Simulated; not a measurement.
# Zn8Sb8, r2SCAN: a self-consistent calculation at fixed positions

Program: an electronic-structure code (development build), plane waves with its own PAW datasets. The cell matches entry 9008882 of the Crystallography Open Database, at 1.022 times its volume per atom.

## Input

Lengths are in Å, energies in eV and positions fractional. Keys for the starting density, mixing and convergence are left out.

```yaml
crystal:
  lattice:
    - [6.262976, 0.0, 0.0]
    - [0.0, 7.796992, 0.0]
    - [0.0, 0.0, 8.173698]
  atoms:
    - { symbol: Zn, position: [0.4539, 0.1115, 0.8673] }
    - { symbol: Zn, position: [0.0461, 0.8885, 0.3673] }
    - { symbol: Zn, position: [0.9539, 0.3885, 0.1327] }
    - { symbol: Zn, position: [0.5461, 0.6115, 0.6327] }
    - { symbol: Zn, position: [0.5461, 0.8885, 0.1327] }
    - { symbol: Zn, position: [0.9539, 0.1115, 0.6327] }
    - { symbol: Zn, position: [0.0461, 0.6115, 0.8673] }
    - { symbol: Zn, position: [0.4539, 0.3885, 0.3673] }
    - { symbol: Sb, position: [0.142, 0.0841, 0.1083] }
    - { symbol: Sb, position: [0.358, 0.9159, 0.6083] }
    - { symbol: Sb, position: [0.642, 0.4159, 0.8917] }
    - { symbol: Sb, position: [0.858, 0.5841, 0.3917] }
    - { symbol: Sb, position: [0.858, 0.9159, 0.8917] }
    - { symbol: Sb, position: [0.642, 0.0841, 0.3917] }
    - { symbol: Sb, position: [0.358, 0.5841, 0.1083] }
    - { symbol: Sb, position: [0.142, 0.4159, 0.6083] }
kpoints:
  mp_grid: { grid: [3, 3, 3], shift: [0.5, 0.5, 0.0] }
magnetization:
  spin_polarized: false
scf:
  occupations: { method: fermi_dirac }
  lower_state_search: "off"
hamiltonian:
  pseudopotentials: { kind: paw }
  xc: r2scan
basis:
  ecutwfc: 500
```

## Result

- Free energy: -78599.4152 eV per cell, -4912.4634 eV per atom (its zero depends on the PAW datasets)
- Energy extrapolated to zero smearing: -78599.4118 eV per cell
- Valence electrons: 216
- k-points at the start of the run: 8
- Spin: not polarised

Electrons near each atom are the smooth valence density's integral over a sphere (radii in Å: Zn 1.40, Sb 1.40). The spheres may overlap, only waves up to 11 Å⁻¹ are summed, and the values aren't ionic charges.

| Atom | Electrons |
|---|---|
| Zn 1 | 11.17 |
| Zn 2 | 11.17 |
| Zn 3 | 11.17 |
| Zn 4 | 11.17 |
| Zn 5 | 11.17 |
| Zn 6 | 11.17 |
| Zn 7 | 11.17 |
| Zn 8 | 11.17 |
| Sb 9 | 13.16 |
| Sb 10 | 13.16 |
| Sb 11 | 13.16 |
| Sb 12 | 13.16 |
| Sb 13 | 13.16 |
| Sb 14 | 13.16 |
| Sb 15 | 13.16 |
| Sb 16 | 13.16 |

Long-wave Fourier components of the smooth valence density, as its integral over the cell times exp(-iG·r), in electrons:

| h k l | d, Å | Re | Im |
|---|---|---|---|
| 1 1 1 | 4.192 | -1.02 | 0.00 |
| 1 1 -1 | 4.192 | -1.02 | 0.00 |
| 1 -1 1 | 4.192 | -1.02 | 0.00 |
| 1 -1 -1 | 4.192 | -1.02 | 0.00 |
| 0 0 2 | 4.087 | 10.9 | 0.00 |
| 0 2 0 | 3.898 | 54.9 | 0.00 |
| 0 2 1 | 3.519 | 9.39 | 0.00 |
| 0 2 -1 | 3.519 | -9.39 | 0.00 |
| 1 0 2 | 3.423 | -39.4 | 0.00 |
| 1 0 -2 | 3.423 | 39.4 | 0.00 |
| 1 1 2 | 3.134 | -65.2 | 0.00 |
| 1 1 -2 | 3.134 | 65.2 | 0.00 |
| 1 -1 2 | 3.134 | 65.2 | 0.00 |
| 1 -1 -2 | 3.134 | -65.2 | 0.00 |

This state isn't known to be the ground state.
